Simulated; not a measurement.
# F6CrCs2, PBE +U: a self-consistent calculation at fixed positions

Program: an electronic-structure code (development build), plane waves with its own PAW datasets. The cell is strained, with displaced atoms. It was generated, and needn't be a real material.

## Input

Lengths are in Å, energies in eV and positions fractional. Keys for the starting density, mixing and convergence are left out.

```yaml
crystal:
  lattice:
    - [0.041437, 4.474773, 4.452231]
    - [4.552864, 0.015741, 4.477927]
    - [4.50118, 4.448785, 0.067426]
  atoms:
    - { symbol: F, position: [0.819079, 0.179466, 0.219198] }
    - { symbol: F, position: [0.184879, 0.812857, 0.202117] }
    - { symbol: F, position: [0.208539, 0.783743, 0.856954] }
    - { symbol: F, position: [0.815362, 0.24077, 0.778153] }
    - { symbol: F, position: [0.172682, 0.205743, 0.813545] }
    - { symbol: F, position: [0.830458, 0.81482, 0.15355] }
    - { symbol: Cr, position: [0.991538, 0.977969, 0.048793] }
    - { symbol: Cs, position: [0.230739, 0.268856, 0.254902] }
    - { symbol: Cs, position: [0.70488, 0.746387, 0.761587] }
kpoints:
  mp_grid: { grid: [4, 4, 4], shift: [0.0, 0.0, 0.5] }
magnetization:
  spin_polarized: true
scf:
  occupations: { method: fermi_dirac }
hamiltonian:
  pseudopotentials: { kind: paw }
  xc: pbe
  hubbard:
    projectors: all-electron-ortho-atomic
    sites: [{ species: Cr, l: d, u: 7.73, j: 0.42 }]
basis:
  ecutwfc: 420
```

## Result

- Free energy: -19567.3940 eV per cell, -2174.1549 eV per atom (its zero depends on the PAW datasets)
- Energy extrapolated to zero smearing: -19567.3940 eV per cell
- Valence electrons: 74
- k-points at the start of the run: 32
- Spin: collinear
- Total spin moment of the cell: about 2.0 μB

Electrons near each atom are the smooth valence density's integral over a sphere (radii in Å: F 0.96, Cr 1.40, Cs 1.40). The spheres may overlap, only waves up to 11 Å⁻¹ are summed, and the values aren't ionic charges. The spin moments are the program's own, from other spheres that don't overlap.

| Atom | Electrons | Spin moment, μB |
|---|---|---|
| F 1 | 6.83 | 0.03 |
| F 2 | 6.95 | 0.01 |
| F 3 | 6.82 | 0.01 |
| F 4 | 6.71 | -0.01 |
| F 5 | 6.76 | -0.01 |
| F 6 | 7.05 | 0.01 |
| Cr 7 | 18.54 | 1.29 |
| Cs 8 | 6.70 | 0.00 |
| Cs 9 | 6.71 | 0.00 |

Eigenvalues of the Hubbard occupation matrices (spin up; spin down):

- Cr 7 3d: 0.27 0.32 0.35 0.97 0.97; 0.13 0.15 0.22 0.29 0.31

Long-wave Fourier components of the smooth valence density, as its integral over the cell times exp(-iG·r), in electrons:

| h k l | d, Å | Re | Im |
|---|---|---|---|
| 1 1 1 | 5.202 | 27.9 | -2.71 |
| 0 1 0 | 5.177 | 22.1 | 1.07 |
| 1 0 0 | 5.138 | 26.5 | -0.06 |
| 0 0 1 | 5.098 | 25.9 | -3.60 |
| 0 1 1 | 4.506 | 16.4 | -0.52 |
| 1 0 1 | 4.454 | 14.8 | -7.81 |
| 1 1 0 | 4.431 | 17.3 | -0.66 |
| 1 2 1 | 3.192 | 9.62 | -1.39 |
| 1 -1 0 | 3.171 | 9.26 | 1.74 |
| 1 1 2 | 3.164 | 10.5 | 1.66 |
| 2 1 1 | 3.156 | 11.2 | -1.30 |
| 1 0 -1 | 3.127 | 12.1 | 3.61 |
| 0 1 -1 | 3.126 | 8.26 | 11.5 |
| 1 2 2 | 2.726 | 4.34 | -0.04 |

This state isn't known to be the ground state.
